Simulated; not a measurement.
# Nb4Ni4Ge4, PBE: a self-consistent calculation at fixed positions

Program: an electronic-structure code (development build), plane waves with its own PAW datasets. The cell matches entry 2021102 of the Crystallography Open Database, at 0.983 times its volume per atom.

## Input

Lengths are in Å, energies in eV and positions fractional. Keys for the starting density, mixing and convergence are left out.

```yaml
crystal:
  lattice:
    - [6.263257, 0.0, 0.0]
    - [0.0, 3.740017, 0.0]
    - [0.0, 0.0, 7.16254]
  atoms:
    - { symbol: Nb, position: [0.01789, 0.25, 0.67656] }
    - { symbol: Nb, position: [0.48211, 0.75, 0.17656] }
    - { symbol: Nb, position: [0.51789, 0.25, 0.82344] }
    - { symbol: Nb, position: [0.98211, 0.75, 0.32344] }
    - { symbol: Ni, position: [0.15738, 0.25, 0.06922] }
    - { symbol: Ni, position: [0.34262, 0.75, 0.56922] }
    - { symbol: Ni, position: [0.65738, 0.25, 0.43078] }
    - { symbol: Ni, position: [0.84262, 0.75, 0.93078] }
    - { symbol: Ge, position: [0.27997, 0.25, 0.38311] }
    - { symbol: Ge, position: [0.22003, 0.75, 0.88311] }
    - { symbol: Ge, position: [0.77997, 0.25, 0.11689] }
    - { symbol: Ge, position: [0.72003, 0.75, 0.61689] }
kpoints:
  mp_grid: { grid: [3, 5, 3], shift: [0.5, 0.5, 0.5] }
magnetization:
  spin_polarized: false
scf:
  occupations: { method: fermi_dirac }
  lower_state_search: "off"
hamiltonian:
  pseudopotentials: { kind: paw }
  xc: pbe
basis:
  ecutwfc: 420
```

## Result

- Free energy: -58754.0364 eV per cell, -4896.1697 eV per atom (its zero depends on the PAW datasets)
- Energy extrapolated to zero smearing: -58753.9093 eV per cell
- Valence electrons: 180
- k-points at the start of the run: 12
- Spin: not polarised

Electrons near each atom are the smooth valence density's integral over a sphere (radii in Å: Nb 1.40, Ni 1.38, Ge 1.40). The spheres may overlap, only waves up to 11 Å⁻¹ are summed, and the values aren't ionic charges.

| Atom | Electrons |
|---|---|
| Nb 1 | 11.36 |
| Nb 2 | 11.36 |
| Nb 3 | 11.36 |
| Nb 4 | 11.36 |
| Ni 5 | 18.07 |
| Ni 6 | 18.07 |
| Ni 7 | 18.07 |
| Ni 8 | 18.07 |
| Ge 9 | 13.63 |
| Ge 10 | 13.63 |
| Ge 11 | 13.63 |
| Ge 12 | 13.63 |

Long-wave Fourier components of the smooth valence density, as the integral over the cell of the density times exp(-iG·r), in electrons:

| h k l | d, Å | Re | Im |
|---|---|---|---|
| 1 0 1 | 4.715 | 21.0 | 0.00 |
| 1 0 -1 | 4.715 | 21.0 | 0.00 |
| 0 0 2 | 3.581 | 22.8 | 0.00 |
| 0 1 1 | 3.315 | -24.6 | 0.00 |
| 0 1 -1 | 3.315 | 24.6 | 0.00 |
| 2 0 0 | 3.132 | -31.4 | 0.00 |
| 1 0 2 | 3.109 | 0.70 | 0.00 |
| 1 0 -2 | 3.109 | -0.70 | 0.00 |
| 1 1 1 | 2.930 | -11.6 | 0.00 |
| 1 1 -1 | 2.930 | -11.6 | 0.00 |
| 1 -1 1 | 2.930 | 11.6 | 0.00 |
| 1 -1 -1 | 2.930 | 11.6 | 0.00 |
| 2 0 1 | 2.869 | -6.22 | 0.00 |
| 2 0 -1 | 2.869 | 6.22 | 0.00 |

This state isn't known to be the ground state. Spin polarisation was switched off, and a magnetic state may lie much lower.
